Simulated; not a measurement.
# O6Cr2, revPBE: a self-consistent calculation at fixed positions

Program: an electronic-structure code (development build), plane waves with its own PAW datasets. The cell is strained, with displaced atoms. It was generated, and needn't be a real material.

## Input

Lengths are in Å, energies in eV and positions fractional. Keys for the starting density, mixing and convergence are left out.

```yaml
crystal:
  lattice:
    - [2.31721247, 4.21565378, -0.15513404]
    - [2.54559571, -4.34347046, 0.06636486]
    - [0.10645258, 0.1486582, -6.03286901]
  atoms:
    - { symbol: O, position: [0.1445073, 0.46590078, 0.74175822] }
    - { symbol: O, position: [0.46125776, 0.15912968, 0.2494087] }
    - { symbol: Cr, position: [0.92238988, 0.09746992, 0.75447762] }
    - { symbol: Cr, position: [0.0959691, 0.88204829, 0.24851508] }
    - { symbol: O, position: [0.86799352, 0.88444525, 0.00710283] }
    - { symbol: O, position: [0.86981385, 0.89484286, 0.49312647] }
    - { symbol: O, position: [0.67587398, 0.22006141, 0.74414463] }
    - { symbol: O, position: [0.21729691, 0.68400583, 0.25063426] }
kpoints:
  mp_grid: { grid: [4, 4, 3], shift: [0.0, 0.0, 0.0] }
magnetization:
  spin_polarized: false
scf:
  occupations: { method: fermi_dirac, width: 0.028 }
  lower_state_search: "off"
hamiltonian:
  pseudopotentials: { kind: paw }
  xc: revpbe
basis:
  ecutwfc: 420
```

## Result

- Free energy: -10168.1639 eV per cell, -1271.0205 eV per atom (its zero depends on the PAW datasets)
- Energy extrapolated to zero smearing: -10168.1639 eV per cell
- Valence electrons: 64
- k-points at the start of the run: 26
- Spin: not polarised

Electrons near each atom are the smooth valence density's integral over a sphere (radii in Å: O 0.95, Cr 1.40). The spheres may overlap, only waves up to 11 Å⁻¹ are summed, and the values aren't ionic charges.

| Atom | Electrons |
|---|---|
| O 1 | 5.64 |
| O 2 | 5.66 |
| Cr 3 | 16.04 |
| Cr 4 | 17.14 |
| O 5 | 5.65 |
| O 6 | 5.68 |
| O 7 | 5.64 |
| O 8 | 6.10 |

Long-wave Fourier components of the smooth valence density, as its integral over the cell times exp(-iG·r), in electrons:

| h k l | d, Å | Re | Im |
|---|---|---|---|
| 0 0 1 | 6.024 | -0.05 | -0.48 |
| 0 1 0 | 4.323 | 21.7 | 1.91 |
| 1 -1 0 | 4.271 | 3.84 | -0.11 |
| 1 0 0 | 4.126 | 22.2 | 0.83 |
| 1 -1 1 | 3.573 | -24.9 | 1.08 |
| 0 1 1 | 3.525 | 19.2 | -3.76 |
| 0 1 -1 | 3.500 | -18.4 | 4.42 |
| 1 0 1 | 3.499 | -16.2 | 4.94 |
| 1 -1 -1 | 3.402 | 25.3 | -1.64 |
| 1 0 -1 | 3.316 | 16.2 | -4.48 |
| 0 0 2 | 3.012 | -27.0 | -0.43 |
| 1 -1 2 | 2.524 | 12.4 | 2.76 |
| 1 -2 0 | 2.516 | 7.00 | -10.5 |
| 1 0 2 | 2.502 | -6.48 | 11.0 |

This state isn't known to be the ground state.
